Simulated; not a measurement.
# In4P4Ca2, PBE: a self-consistent calculation at fixed positions

Program: an electronic-structure code (development build), plane waves with its own PAW datasets. The cell is a known structure type with other elements put in, at an estimated volume. It was generated, and needn't be a real material.

## Input

Lengths are in Å, energies in eV and positions fractional. Keys for the starting density, mixing and convergence are left out.

```yaml
crystal:
  lattice:
    - [4.1132, 0.0, 0.0]
    - [-2.0566, 3.562139, 0.0]
    - [0.0, 0.0, 17.576438]
  atoms:
    - { symbol: In, position: [0.33333, 0.66667, 0.17198] }
    - { symbol: In, position: [0.66667, 0.33333, 0.67198] }
    - { symbol: In, position: [0.33333, 0.66667, 0.32802] }
    - { symbol: In, position: [0.66667, 0.33333, 0.82802] }
    - { symbol: P, position: [0.33333, 0.66667, 0.60362] }
    - { symbol: P, position: [0.66667, 0.33333, 0.10362] }
    - { symbol: P, position: [0.33333, 0.66667, 0.89638] }
    - { symbol: P, position: [0.66667, 0.33333, 0.39638] }
    - { symbol: Ca, position: [0.0, 0.0, 0.0] }
    - { symbol: Ca, position: [0.0, 0.0, 0.5] }
kpoints:
  mp_grid: { grid: [5, 5, 1], shift: [0.0, 0.0, 0.5] }
magnetization:
  spin_polarized: false
scf:
  occupations: { method: fermi_dirac }
  lower_state_search: "off"
hamiltonian:
  pseudopotentials: { kind: paw }
  xc: pbe
basis:
  ecutwfc: 420
```

## Result

- Free energy: -29053.8847 eV per cell, -2905.3885 eV per atom (its zero depends on the PAW datasets)
- Energy extrapolated to zero smearing: -29053.8845 eV per cell
- Valence electrons: 92
- k-points at the start of the run: 5
- Spin: not polarised

Electrons near each atom are the smooth valence density's integral over a sphere (radii in Å: In 1.40, P 1.39, Ca 1.40). The spheres may overlap, only waves up to 11 Å⁻¹ are summed, and the values aren't ionic charges.

| Atom | Electrons |
|---|---|
| In 1 | 11.47 |
| In 2 | 11.47 |
| In 3 | 11.47 |
| In 4 | 11.47 |
| P 5 | 4.50 |
| P 6 | 4.50 |
| P 7 | 4.50 |
| P 8 | 4.50 |
| Ca 9 | 8.41 |
| Ca 10 | 8.41 |

Long-wave Fourier components of the smooth valence density, as its integral over the cell times exp(-iG·r), in electrons:

| h k l | d, Å | Re | Im |
|---|---|---|---|
| 0 0 2 | 8.788 | -3.80 | 0.00 |
| 0 0 4 | 4.394 | -11.2 | 0.00 |
| 1 0 0 | 3.562 | -9.71 | 0.00 |
| 1 -1 0 | 3.562 | -9.71 | 0.00 |
| 0 1 0 | 3.562 | -9.71 | 0.00 |
| 0 1 1 | 3.491 | 20.9 | 0.00 |
| 0 1 -1 | 3.491 | -20.9 | 0.00 |
| 1 0 1 | 3.491 | -20.9 | 0.00 |
| 1 0 -1 | 3.491 | 20.9 | 0.00 |
| 1 -1 1 | 3.491 | 20.9 | 0.00 |
| 1 -1 -1 | 3.491 | -20.9 | 0.00 |
| 0 1 2 | 3.301 | 20.0 | 0.00 |
| 0 1 -2 | 3.301 | 20.0 | 0.00 |
| 1 0 2 | 3.301 | 20.0 | 0.00 |

This state isn't known to be the ground state.
